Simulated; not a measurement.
# VN, PBE +U: a self-consistent calculation at fixed positions

Program: an electronic-structure code (development build), plane waves with its own PAW datasets. The cell is a known structure type with other elements put in, at an estimated volume. It was generated, and needn't be a real material.

## Input

Lengths are in Å, energies in eV and positions fractional. Keys for the starting density, mixing and convergence are left out.

```yaml
crystal:
  lattice:
    - [0.0, 2.17168078, 2.17168078]
    - [2.17168078, 0.0, 2.17168078]
    - [2.17168078, 2.17168078, 0.0]
  symmetry: { detect: false, time_reversal: true }
  atoms:
    - { symbol: V, position: [0.0, 0.0, 0.0], spin: 2.0 }
    - { symbol: "N", position: [0.5, 0.5, 0.5] }
kpoints:
  mp_grid: { grid: [7, 7, 7], shift: [0.0, 0.0, 0.0] }
magnetization:
  spin_polarized: true
scf:
  occupations: { method: fermi_dirac }
  lower_state_search: "off"
hamiltonian:
  pseudopotentials: { kind: paw }
  xc: pbe
  hubbard:
    projectors: all-electron-ortho-atomic
    sites: [{ l: d, u_eff: 1.92, site: 0 }]
basis:
  ecutwfc: 420
```

## Result

- Free energy: -3296.1772 eV per cell, -1648.0886 eV per atom (its zero depends on the PAW datasets)
- Energy extrapolated to zero smearing: -3296.1584 eV per cell
- Valence electrons: 18
- k-points at the start of the run: 172
- Spin: collinear
- Total spin moment of the cell: about 1.9 μB

Electrons near each atom are the smooth valence density's integral over a sphere (radii in Å: V 1.40, N 1.02). The spheres may overlap, only waves up to 11 Å⁻¹ are summed, and the values aren't ionic charges. The spin moments are the program's own, from other spheres that don't overlap.

| Atom | Electrons | Spin moment, μB |
|---|---|---|
| V 1 | 12.39 | 1.54 |
| N 2 | 4.92 | -0.05 |

Eigenvalues of the Hubbard occupation matrices (spin up; spin down):

- V 1 3d: 0.28 0.31 0.31 0.91 0.91; 0.10 0.10 0.13 0.23 0.23

Long-wave Fourier components of the smooth valence density, as its integral over the cell times exp(-iG·r), in electrons:

| h k l | d, Å | Re | Im |
|---|---|---|---|
| 0 0 1 | 2.508 | 4.34 | 0.00 |
| 0 1 0 | 2.508 | 4.30 | 0.00 |
| 1 0 0 | 2.508 | 4.30 | 0.00 |
| 1 1 1 | 2.508 | 4.30 | 0.00 |
| 0 1 1 | 2.172 | 8.64 | 0.00 |
| 1 0 1 | 2.172 | 8.64 | 0.00 |
| 1 1 0 | 2.172 | 8.64 | 0.00 |
| 0 1 -1 | 1.536 | 5.09 | 0.00 |
| 1 0 -1 | 1.536 | 5.09 | 0.00 |
| 1 1 2 | 1.536 | 5.09 | 0.00 |
| 1 2 1 | 1.536 | 4.94 | 0.00 |
| 1 -1 0 | 1.536 | 4.94 | 0.00 |
| 2 1 1 | 1.536 | 4.94 | 0.00 |
| 0 1 2 | 1.310 | 2.23 | 0.00 |

This state isn't known to be the ground state.
